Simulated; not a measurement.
# BaZr2P2O8, r2SCAN: a self-consistent calculation at fixed positions

Program: an electronic-structure code (development build), plane waves with its own PAW datasets. The cell is a known structure type with other elements put in, at an estimated volume. It was generated, and needn't be a real material.

## Input

Lengths are in Å, energies in eV and positions fractional. Keys for the starting density, mixing and convergence are left out.

```yaml
crystal:
  lattice:
    - [5.38592, 0.0, 0.0]
    - [-2.69296, 4.664345, 0.0]
    - [0.0, 0.0, 8.518879]
  atoms:
    - { symbol: Ba, position: [0.0, 0.0, 0.0] }
    - { symbol: Zr, position: [0.33333, 0.66667, 0.6528] }
    - { symbol: Zr, position: [0.66667, 0.33333, 0.3472] }
    - { symbol: P, position: [0.33333, 0.66667, 0.2551] }
    - { symbol: P, position: [0.66667, 0.33333, 0.7449] }
    - { symbol: O, position: [0.4366, 0.9731, 0.229] }
    - { symbol: O, position: [0.0269, 0.4635, 0.229] }
    - { symbol: O, position: [0.5365, 0.5634, 0.229] }
    - { symbol: O, position: [0.5634, 0.0269, 0.771] }
    - { symbol: O, position: [0.9731, 0.5365, 0.771] }
    - { symbol: O, position: [0.4635, 0.4366, 0.771] }
    - { symbol: O, position: [0.33333, 0.66667, 0.4302] }
    - { symbol: O, position: [0.66667, 0.33333, 0.5698] }
kpoints:
  mp_grid: { grid: [4, 4, 2], shift: [0.0, 0.0, 0.5] }
magnetization:
  spin_polarized: false
scf:
  occupations: { method: fermi_dirac }
  lower_state_search: "off"
hamiltonian:
  pseudopotentials: { kind: paw }
  xc: r2scan
total_charge: 2
basis:
  ecutwfc: 500
```

## Result

- Free energy: -20447.2917 eV per cell, -1572.8686 eV per atom (its zero depends on the PAW datasets)
- Energy extrapolated to zero smearing: -20447.1998 eV per cell
- Valence electrons: 90
- k-points at the start of the run: 6
- Spin: not polarised

Electrons near each atom are the smooth valence density's integral over a sphere (radii in Å: Ba 1.40, Zr 1.40, P 1.39, O 0.95). The spheres may overlap, only waves up to 11 Å⁻¹ are summed, and the values aren't ionic charges.

| Atom | Electrons |
|---|---|
| Ba 1 | 7.19 |
| Zr 2 | 10.56 |
| Zr 3 | 10.56 |
| P 4 | 11.07 |
| P 5 | 11.07 |
| O 6 | 6.05 |
| O 7 | 6.05 |
| O 8 | 6.05 |
| O 9 | 6.05 |
| O 10 | 6.05 |
| O 11 | 6.05 |
| O 12 | 6.10 |
| O 13 | 6.10 |

Long-wave Fourier components of the smooth valence density, as its integral over the cell times exp(-iG·r), in electrons:

| h k l | d, Å | Re | Im |
|---|---|---|---|
| 0 0 1 | 8.519 | -10.1 | 0.00 |
| 0 1 0 | 4.664 | -20.5 | 0.00 |
| 1 0 0 | 4.664 | -20.5 | 0.00 |
| 1 -1 0 | 4.664 | -20.5 | 0.00 |
| 0 0 2 | 4.259 | -28.9 | 0.00 |
| 0 1 1 | 4.091 | 13.8 | 0.00 |
| 0 1 -1 | 4.091 | 12.4 | 0.00 |
| 1 0 1 | 4.091 | 12.4 | 0.00 |
| 1 0 -1 | 4.091 | 13.8 | 0.00 |
| 1 -1 1 | 4.091 | 13.8 | 0.00 |
| 1 -1 -1 | 4.091 | 12.4 | 0.00 |
| 0 1 2 | 3.145 | 17.0 | 0.00 |
| 0 1 -2 | 3.145 | 8.36 | 0.00 |
| 1 0 2 | 3.145 | 8.36 | 0.00 |

This state isn't known to be the ground state.
